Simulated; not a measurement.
# Li2S2RuRb, a composed functional: a self-consistent calculation at fixed positions

Program: an electronic-structure code (development build), plane waves with its own PAW datasets. The cell is a crystal's, with a point defect. It was generated, and needn't be a real material.

## Input

Lengths are in Å, energies in eV and positions fractional. Keys for the starting density, mixing and convergence are left out.

```yaml
crystal:
  lattice:
    - [4.104484, -0.027615, 0.01129]
    - [-0.027615, 4.131274, 0.002932]
    - [0.018515, 0.004809, 6.791505]
  atoms:
    - { symbol: Li, position: [0.027736, 0.016951, 0.981969] }
    - { symbol: Li, position: [0.506747, 0.485712, 0.004877] }
    - { symbol: S, position: [0.963063, 0.484421, 0.176577] }
    - { symbol: S, position: [0.501358, 0.001139, 0.821217] }
    - { symbol: Ru, position: [0.958928, 0.50935, 0.653139] }
    - { symbol: Rb, position: [0.493453, 0.951072, 0.360684] }
kpoints:
  mp_grid: { grid: [5, 4, 3], shift: [0.5, 0.0, 0.5] }
magnetization:
  spin_polarized: false
scf:
  occupations: { method: fermi_dirac }
  lower_state_search: "off"
hamiltonian:
  pseudopotentials: { kind: paw }
  xc: { exchange: { rpbe: 0.79, slater: 0.21 }, correlation: lda }
basis:
  ecutwfc: 420
```

## Result

- Free energy: -11420.6298 eV per cell, -1903.4383 eV per atom (its zero depends on the PAW datasets)
- Energy extrapolated to zero smearing: -11420.4977 eV per cell
- Valence electrons: 43
- k-points at the start of the run: 31
- Spin: not polarised

Electrons near each atom are the smooth valence density's integral over a sphere (radii in Å: Li 1.40, S 1.32, Ru 1.40, Rb 1.40). The spheres may overlap, only waves up to 11 Å⁻¹ are summed, and the values aren't ionic charges.

| Atom | Electrons |
|---|---|
| Li 1 | 3.13 |
| Li 2 | 3.15 |
| S 3 | 5.41 |
| S 4 | 5.30 |
| Ru 5 | 14.59 |
| Rb 6 | 7.56 |

Long-wave Fourier components of the smooth valence density, as its integral over the cell times exp(-iG·r), in electrons:

| h k l | d, Å | Re | Im |
|---|---|---|---|
| 0 0 1 | 6.791 | -3.18 | 6.19 |
| 0 1 0 | 4.131 | -6.65 | 1.59 |
| 1 0 0 | 4.104 | 5.87 | 3.55 |
| 0 1 1 | 3.532 | 3.49 | -8.17 |
| 0 1 -1 | 3.527 | 2.73 | 4.32 |
| 1 0 1 | 3.521 | -4.56 | 5.40 |
| 1 0 -1 | 3.504 | -1.12 | -8.15 |
| 0 0 2 | 3.396 | -4.66 | -5.05 |
| 1 -1 0 | 2.931 | -14.4 | -2.64 |
| 1 1 0 | 2.892 | -14.3 | -4.46 |
| 1 -1 1 | 2.694 | 11.3 | -3.54 |
| 1 -1 -1 | 2.688 | 5.87 | 4.49 |
| 1 1 1 | 2.666 | 8.51 | -3.31 |
| 1 1 -1 | 2.656 | 8.68 | 5.41 |

This state isn't known to be the ground state.
